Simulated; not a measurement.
# Bi2Li6Fe, r2SCAN with spin-orbit coupling: a self-consistent calculation at fixed positions

Program: an electronic-structure code (development build), plane waves with its own PAW datasets. The cell is a known structure type with other elements put in, at an estimated volume. It was generated, and needn't be a real material.

## Input

Lengths are in Å, energies in eV and positions fractional. Keys for the starting density, mixing and convergence are left out.

```yaml
crystal:
  lattice:
    - [3.515969, 6.089836, 0.0]
    - [-3.515969, 6.089836, 0.0]
    - [0.0, 0.0, 3.566491]
  atoms:
    - { symbol: Bi, position: [0.6667, 0.6666, 0.5] }
    - { symbol: Bi, position: [0.3333, 0.3334, 0.5] }
    - { symbol: Li, position: [0.76214, 0.23786, 0.5] }
    - { symbol: Li, position: [0.23786, 0.0, 0.5] }
    - { symbol: Li, position: [0.0, 0.76214, 0.5] }
    - { symbol: Li, position: [0.4016, 0.5984, 0.0] }
    - { symbol: Li, position: [0.5984, 0.0, 0.0] }
    - { symbol: Li, position: [0.0, 0.4016, 0.0] }
    - { symbol: Fe, position: [0.0, 0.0, 0.0] }
kpoints:
  mp_grid: { grid: [3, 3, 5], shift: [0.0, 0.0, 0.0] }
magnetization:
  noncollinear: true
  spin_orbit: true
scf:
  occupations: { method: fermi_dirac, width: 0.0306 }
hamiltonian:
  pseudopotentials: { kind: paw_fr }
  xc: r2scan
basis:
  ecutwfc: 500
```

## Result

- Free energy: -30467.9033 eV per cell, -3385.3226 eV per atom (its zero depends on the PAW datasets)
- Energy extrapolated to zero smearing: -30467.8824 eV per cell
- Valence electrons: 64
- k-points at the start of the run: 12
- Spin: spinor wavefunctions, with every site's spin moment under 0.01 μB

Electrons near each atom are the smooth valence density's integral over a sphere (radii in Å: Bi 1.40, Li 1.40, Fe 1.40). The spheres may overlap, only waves up to 11 Å⁻¹ are summed, and the values aren't ionic charges.

| Atom | Electrons |
|---|---|
| Bi 1 | 13.06 |
| Bi 2 | 13.06 |
| Li 3 | 2.94 |
| Li 4 | 2.94 |
| Li 5 | 2.94 |
| Li 6 | 2.78 |
| Li 7 | 2.78 |
| Li 8 | 2.78 |
| Fe 9 | 15.37 |

Long-wave Fourier components of the smooth valence density, as its integral over the cell times exp(-iG·r), in electrons:

| h k l | d, Å | Re | Im |
|---|---|---|---|
| 0 1 0 | 6.090 | 3.39 | 0.00 |
| 1 0 0 | 6.090 | 3.40 | 0.00 |
| 1 1 0 | 6.090 | 3.40 | 0.00 |
| 0 0 1 | 3.567 | -6.47 | 0.00 |
| 1 2 0 | 3.516 | 26.7 | 0.53 |
| 1 -1 0 | 3.516 | 26.7 | 0.53 |
| 2 1 0 | 3.516 | 26.7 | -0.53 |
| 0 1 1 | 3.078 | 16.4 | 0.00 |
| 0 1 -1 | 3.078 | 16.4 | 0.00 |
| 1 0 1 | 3.078 | 16.4 | 0.00 |
| 1 0 -1 | 3.078 | 16.4 | 0.00 |
| 1 1 1 | 3.078 | 16.4 | 0.00 |
| 1 1 -1 | 3.078 | 16.4 | 0.00 |
| 0 2 0 | 3.045 | 4.80 | 0.00 |

A later search on this cell and these settings reached a state 235 meV per atom lower, so the state above isn't the ground state.
